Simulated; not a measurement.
# SrAs, HSE06: a self-consistent calculation at fixed positions

Program: an electronic-structure code (development build), plane waves with its own PAW datasets. The cell is a known structure type with other elements put in, at an estimated volume. It was generated, and needn't be a real material.

## Input

Lengths are in Å, energies in eV and positions fractional. Keys for the starting density, mixing and convergence are left out.

```yaml
crystal:
  lattice:
    - [0.0, 3.005069, 3.005069]
    - [3.005069, 0.0, 3.005069]
    - [3.005069, 3.005069, 0.0]
  atoms:
    - { symbol: Sr, position: [0.0, 0.0, 0.0] }
    - { symbol: As, position: [0.5, 0.5, 0.5] }
kpoints:
  mp_grid: { grid: [3, 3, 3], shift: [0, 0, 0] }
magnetization:
  spin_polarized: false
scf:
  occupations: { method: fermi_dirac }
hamiltonian:
  pseudopotentials: { kind: paw }
  xc: hse06
basis:
  ecutwfc: 420
```

## Result

The hybrid ran on the mesh above. Its free energy and density were then corrected to a 5×5×5 mesh, by adding the change that a PBE run showed between the two meshes.

- Free energy: -8405.3360 eV per cell, -4202.6680 eV per atom (its zero depends on the PAW datasets)
- Valence electrons: 25
- k-points at the start of the run: 4
- Spin: not polarised

Electrons near each atom are the smooth valence density's integral over a sphere (radii in Å: Sr 1.40, As 1.40). The spheres may overlap, only waves up to 11 Å⁻¹ are summed, and the values aren't ionic charges.

| Atom | Electrons |
|---|---|
| Sr 1 | 8.14 |
| As 2 | 14.06 |

Long-wave Fourier components of the smooth valence density, as the integral over the cell of the density times exp(-iG·r), in electrons:

| h k l | d, Å | Re | Im |
|---|---|---|---|
| 0 0 1 | 3.470 | -5.60 | 0.00 |
| 0 1 0 | 3.470 | -5.60 | 0.00 |
| 1 0 0 | 3.470 | -5.60 | 0.00 |
| 1 1 1 | 3.470 | -5.60 | 0.00 |
| 0 1 1 | 3.005 | 14.7 | 0.00 |
| 1 0 1 | 3.005 | 14.7 | 0.00 |
| 1 1 0 | 3.005 | 14.7 | 0.00 |
| 0 1 -1 | 2.125 | 10.2 | 0.00 |
| 1 0 -1 | 2.125 | 10.2 | 0.00 |
| 1 1 2 | 2.125 | 10.2 | 0.00 |
| 1 -1 0 | 2.125 | 10.2 | 0.00 |
| 1 2 1 | 2.125 | 10.2 | 0.00 |
| 2 1 1 | 2.125 | 10.2 | 0.00 |
| 0 1 2 | 1.812 | -4.61 | 0.00 |

This state isn't known to be the ground state.
